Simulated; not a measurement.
# O6Li2I2, PBEsol: a self-consistent calculation at fixed positions

Program: an electronic-structure code (development build), plane waves with its own PAW datasets. The cell is strained, with displaced atoms. It was generated, and needn't be a real material.

## Input

Lengths are in Å, energies in eV and positions fractional. Keys for the starting density, mixing and convergence are left out.

```yaml
crystal:
  lattice:
    - [5.492989, 0.022716, -0.002177]
    - [-2.726822, 4.706527, -0.058724]
    - [-0.002055, -0.065183, 5.210861]
  atoms:
    - { symbol: O, position: [0.342553, 0.091787, 0.916722] }
    - { symbol: O, position: [0.243966, 0.341058, 0.407042] }
    - { symbol: O, position: [0.909647, 0.248365, 0.915501] }
    - { symbol: O, position: [0.646579, 0.901762, 0.407228] }
    - { symbol: O, position: [0.75446, 0.663062, 0.910928] }
    - { symbol: O, position: [0.090188, 0.746725, 0.412768] }
    - { symbol: Li, position: [0.003427, 0.99471, 0.669869] }
    - { symbol: Li, position: [0.001336, 0.001944, 0.160355] }
    - { symbol: I, position: [0.327472, 0.665672, 0.244206] }
    - { symbol: I, position: [0.665669, 0.333163, 0.750468] }
kpoints:
  mp_grid: { grid: [4, 4, 4], shift: [0.0, 0.5, 0.5] }
magnetization:
  spin_polarized: false
scf:
  occupations: { method: fermi_dirac }
  lower_state_search: "off"
hamiltonian:
  pseudopotentials: { kind: paw }
  xc: pbesol
basis:
  ecutwfc: 420
```

## Result

- Free energy: -18630.1802 eV per cell, -1863.0180 eV per atom (its zero depends on the PAW datasets)
- Energy extrapolated to zero smearing: -18630.1802 eV per cell
- Valence electrons: 76
- k-points at the start of the run: 32
- Spin: not polarised

Electrons near each atom are the smooth valence density's integral over a sphere (radii in Å: O 0.95, Li 1.40, I 1.40). The spheres may overlap, only waves up to 11 Å⁻¹ are summed, and the values aren't ionic charges.

| Atom | Electrons |
|---|---|
| O 1 | 5.71 |
| O 2 | 5.73 |
| O 3 | 5.71 |
| O 4 | 5.76 |
| O 5 | 5.75 |
| O 6 | 5.75 |
| Li 7 | 3.20 |
| Li 8 | 3.25 |
| I 9 | 16.18 |
| I 10 | 15.98 |

Long-wave Fourier components of the smooth valence density, as the integral over the cell of the density times exp(-iG·r), in electrons:

| h k l | d, Å | Re | Im |
|---|---|---|---|
| 0 0 1 | 5.210 | 0.93 | -0.42 |
| 1 0 0 | 4.764 | -4.87 | -0.57 |
| 1 -1 0 | 4.730 | -5.81 | -0.09 |
| 0 1 0 | 4.717 | -5.34 | 0.25 |
| 0 1 -1 | 3.541 | -22.2 | -5.93 |
| 1 0 -1 | 3.539 | 23.2 | 5.73 |
| 1 -1 1 | 3.523 | 23.1 | -4.87 |
| 1 0 1 | 3.493 | -22.9 | 5.37 |
| 1 -1 -1 | 3.481 | -22.6 | -5.90 |
| 0 1 1 | 3.454 | 22.4 | -5.51 |
| 2 -1 0 | 2.746 | 12.3 | 0.47 |
| 1 1 0 | 2.739 | 11.1 | 0.16 |
| 1 -2 0 | 2.719 | 11.6 | 0.08 |
| 0 0 2 | 2.605 | -8.41 | 17.9 |

This state isn't known to be the ground state.
